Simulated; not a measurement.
# Si2Er2, r2SCAN: a self-consistent calculation at fixed positions

Program: an electronic-structure code (development build), plane waves with its own PAW datasets. The cell is disordered. It was generated, and needn't be a real material.

## Input

Lengths are in Å, energies in eV and positions fractional. Keys for the starting density, mixing and convergence are left out.

```yaml
crystal:
  lattice:
    - [4.408045, -0.363267, -0.598035]
    - [1.143618, 3.888942, 0.137799]
    - [0.070001, 0.18215, 5.185067]
  atoms:
    - { symbol: Si, position: [0.134465, 0.891582, 0.611682] }
    - { symbol: Si, position: [0.06498, 0.478278, 0.917927] }
    - { symbol: Er, position: [0.63162, 0.075474, 0.879597] }
    - { symbol: Er, position: [0.773668, 0.497026, 0.368876] }
kpoints:
  mp_grid: { grid: [4, 5, 4], shift: [0.0, 0.0, 0.5] }
magnetization:
  spin_polarized: false
scf:
  occupations: { method: fermi_dirac }
  lower_state_search: standard
hamiltonian:
  pseudopotentials: { kind: paw }
  xc: r2scan
basis:
  ecutwfc: 500
```

## Result

- Free energy: -25472.0906 eV per cell, -6368.0226 eV per atom (its zero depends on the PAW datasets)
- Energy extrapolated to zero smearing: -25471.7434 eV per cell
- Valence electrons: 52
- k-points at the start of the run: 40
- Spin: not polarised

Electrons near each atom are the smooth valence density's integral over a sphere (radii in Å: Si 1.40, Er 1.40). The spheres may overlap, only waves up to 11 Å⁻¹ are summed, and the values aren't ionic charges.

| Atom | Electrons |
|---|---|
| Si 1 | 3.49 |
| Si 2 | 3.52 |
| Er 3 | 20.20 |
| Er 4 | 20.10 |

Long-wave Fourier components of the smooth valence density, as its integral over the cell times exp(-iG·r), in electrons:

| h k l | d, Å | Re | Im |
|---|---|---|---|
| 0 0 1 | 5.124 | 1.18 | 2.23 |
| 1 0 0 | 4.333 | -5.59 | 27.7 |
| 0 1 0 | 3.958 | -2.26 | -7.03 |
| 1 0 -1 | 3.565 | -13.6 | 5.98 |
| 0 1 1 | 3.293 | 22.3 | 14.9 |
| 1 1 0 | 3.280 | -6.11 | -0.31 |
| 1 0 1 | 3.101 | -4.48 | -9.32 |
| 0 1 -1 | 2.993 | 13.6 | -24.9 |
| 1 1 -1 | 2.794 | 16.4 | 20.5 |
| 1 1 1 | 2.732 | -21.6 | 17.9 |
| 1 -1 0 | 2.661 | -15.3 | -9.05 |
| 0 0 2 | 2.562 | 0.22 | 25.9 |
| 1 -1 -1 | 2.524 | 4.51 | 19.3 |
| 1 0 -2 | 2.355 | 20.7 | 6.05 |

This state isn't known to be the ground state.
